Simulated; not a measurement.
# SbO6EuBa2, a composed functional: a self-consistent calculation at fixed positions

Program: an electronic-structure code (development build), plane waves with its own PAW datasets. The cell is strained, with displaced atoms. It was generated, and needn't be a real material.

## Input

Lengths are in Å, energies in eV and positions fractional. Keys for the starting density, mixing and convergence are left out.

```yaml
crystal:
  lattice:
    - [-0.003286, 4.234008, 4.234089]
    - [4.232437, -0.007429, 4.238232]
    - [4.229542, 4.235256, -0.004534]
  atoms:
    - { symbol: Sb, position: [0.974982, 0.009056, 0.052606] }
    - { symbol: O, position: [0.761181, 0.21015, 0.23442] }
    - { symbol: O, position: [0.238611, 0.720029, 0.253837] }
    - { symbol: O, position: [0.223476, 0.784441, 0.750055] }
    - { symbol: O, position: [0.791217, 0.229279, 0.764564] }
    - { symbol: O, position: [0.202484, 0.267681, 0.79722] }
    - { symbol: O, position: [0.793862, 0.751207, 0.235122] }
    - { symbol: Eu, position: [0.468335, 0.512097, 0.495016] }
    - { symbol: Ba, position: [0.263677, 0.232959, 0.266071] }
    - { symbol: Ba, position: [0.743247, 0.739118, 0.736456] }
kpoints:
  mp_grid: { grid: [4, 4, 4], shift: [0.5, 0.0, 0.0] }
magnetization:
  spin_polarized: false
scf:
  occupations: { method: fermi_dirac, width: 0.0183 }
  lower_state_search: "off"
hamiltonian:
  pseudopotentials: { kind: paw }
  xc: { exchange: { pbe: 0.41, rpw86: 0.59 }, correlation: pbesol }
basis:
  ecutwfc: 420
```

## Result

- Free energy: -30759.1723 eV per cell, -3075.9172 eV per atom (its zero depends on the PAW datasets)
- Energy extrapolated to zero smearing: -30759.1722 eV per cell
- Valence electrons: 88
- k-points at the start of the run: 32
- Spin: not polarised

Electrons near each atom are the smooth valence density's integral over a sphere (radii in Å: Sb 1.40, O 0.95, Eu 1.40, Ba 1.40). The spheres may overlap, only waves up to 11 Å⁻¹ are summed, and the values aren't ionic charges.

| Atom | Electrons |
|---|---|
| Sb 1 | 14.77 |
| O 2 | 6.04 |
| O 3 | 5.80 |
| O 4 | 5.64 |
| O 5 | 5.68 |
| O 6 | 5.71 |
| O 7 | 5.77 |
| Eu 8 | 15.11 |
| Ba 9 | 7.37 |
| Ba 10 | 7.37 |

Long-wave Fourier components of the smooth valence density, as its integral over the cell times exp(-iG·r), in electrons:

| h k l | d, Å | Re | Im |
|---|---|---|---|
| 0 1 0 | 4.897 | 0.36 | 0.38 |
| 0 0 1 | 4.893 | -0.30 | -4.20 |
| 1 0 0 | 4.891 | 4.02 | -0.81 |
| 1 1 1 | 4.886 | 4.78 | -4.19 |
| 1 1 0 | 4.238 | 22.6 | 3.74 |
| 1 0 1 | 4.238 | 22.6 | 2.93 |
| 0 1 1 | 4.233 | 21.9 | -6.78 |
| 0 1 -1 | 3.000 | 15.7 | -0.68 |
| 1 -1 0 | 2.997 | 15.8 | 6.36 |
| 1 0 -1 | 2.995 | 16.0 | 4.35 |
| 1 2 1 | 2.995 | 16.0 | 1.52 |
| 2 1 1 | 2.994 | 16.4 | 6.33 |
| 1 1 2 | 2.993 | 14.5 | -5.78 |
| 1 -1 1 | 2.558 | -1.11 | -2.56 |

This state isn't known to be the ground state.
